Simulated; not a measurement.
# Re8Sc4, PBE: a self-consistent calculation at fixed positions

Program: an electronic-structure code (development build), plane waves with its own PAW datasets. The cell is strained, with displaced atoms. It was generated, and needn't be a real material.

## Input

Lengths are in Å, energies in eV and positions fractional. Keys for the starting density, mixing and convergence are left out.

```yaml
crystal:
  lattice:
    - [5.128526, -0.069453, 0.067716]
    - [-2.624411, 4.717257, -0.06015]
    - [0.11038, -0.049487, 8.510702]
  atoms:
    - { symbol: Re, position: [0.002807, 0.007891, 0.002335] }
    - { symbol: Re, position: [0.00803, 0.999602, 0.492452] }
    - { symbol: Sc, position: [0.336294, 0.674431, 0.063288] }
    - { symbol: Sc, position: [0.677702, 0.342045, 0.561938] }
    - { symbol: Sc, position: [0.325087, 0.657256, 0.43804] }
    - { symbol: Sc, position: [0.668121, 0.337556, 0.933477] }
    - { symbol: Re, position: [0.838323, 0.670127, 0.256103] }
    - { symbol: Re, position: [0.161921, 0.817949, 0.74725] }
    - { symbol: Re, position: [0.326348, 0.170717, 0.25022] }
    - { symbol: Re, position: [0.173409, 0.331864, 0.747004] }
    - { symbol: Re, position: [0.833566, 0.167793, 0.250025] }
    - { symbol: Re, position: [0.659821, 0.831375, 0.756363] }
kpoints:
  mp_grid: { grid: [4, 4, 2], shift: [0.0, 0.0, 0.0] }
magnetization:
  spin_polarized: false
scf:
  occupations: { method: fermi_dirac }
  lower_state_search: "off"
hamiltonian:
  pseudopotentials: { kind: paw }
  xc: pbe
basis:
  ecutwfc: 420
```

## Result

- Free energy: -95491.1214 eV per cell, -7957.5935 eV per atom (its zero depends on the PAW datasets)
- Energy extrapolated to zero smearing: -95490.9625 eV per cell
- Valence electrons: 164
- k-points at the start of the run: 20
- Spin: not polarised

Electrons near each atom are the smooth valence density's integral over a sphere (radii in Å: Re 1.40, Sc 1.40). The spheres may overlap, only waves up to 11 Å⁻¹ are summed, and the values aren't ionic charges.

| Atom | Electrons |
|---|---|
| Re 1 | 13.94 |
| Re 2 | 13.99 |
| Sc 3 | 9.63 |
| Sc 4 | 9.64 |
| Sc 5 | 9.66 |
| Sc 6 | 9.62 |
| Re 7 | 13.92 |
| Re 8 | 13.92 |
| Re 9 | 14.06 |
| Re 10 | 13.87 |
| Re 11 | 13.97 |
| Re 12 | 13.94 |

Long-wave Fourier components of the smooth valence density, as its integral over the cell times exp(-iG·r), in electrons:

| h k l | d, Å | Re | Im |
|---|---|---|---|
| 0 0 1 | 8.508 | -0.63 | -0.68 |
| 0 1 0 | 4.681 | 15.8 | 0.22 |
| 1 -1 0 | 4.546 | 17.2 | 0.25 |
| 1 0 0 | 4.447 | 18.1 | -1.33 |
| 0 0 2 | 4.254 | -21.1 | 1.91 |
| 0 1 -1 | 4.120 | 9.98 | 1.63 |
| 0 1 1 | 4.082 | -7.20 | -1.98 |
| 1 -1 1 | 4.058 | -7.78 | -0.15 |
| 1 0 1 | 3.970 | 6.05 | -1.14 |
| 1 -1 -1 | 3.963 | 7.69 | 2.98 |
| 1 0 -1 | 3.914 | -8.70 | 2.49 |
| 0 1 -2 | 3.166 | 0.57 | -0.60 |
| 1 -1 2 | 3.151 | -0.33 | 0.92 |
| 0 1 2 | 3.131 | -0.62 | -0.17 |

This state isn't known to be the ground state.
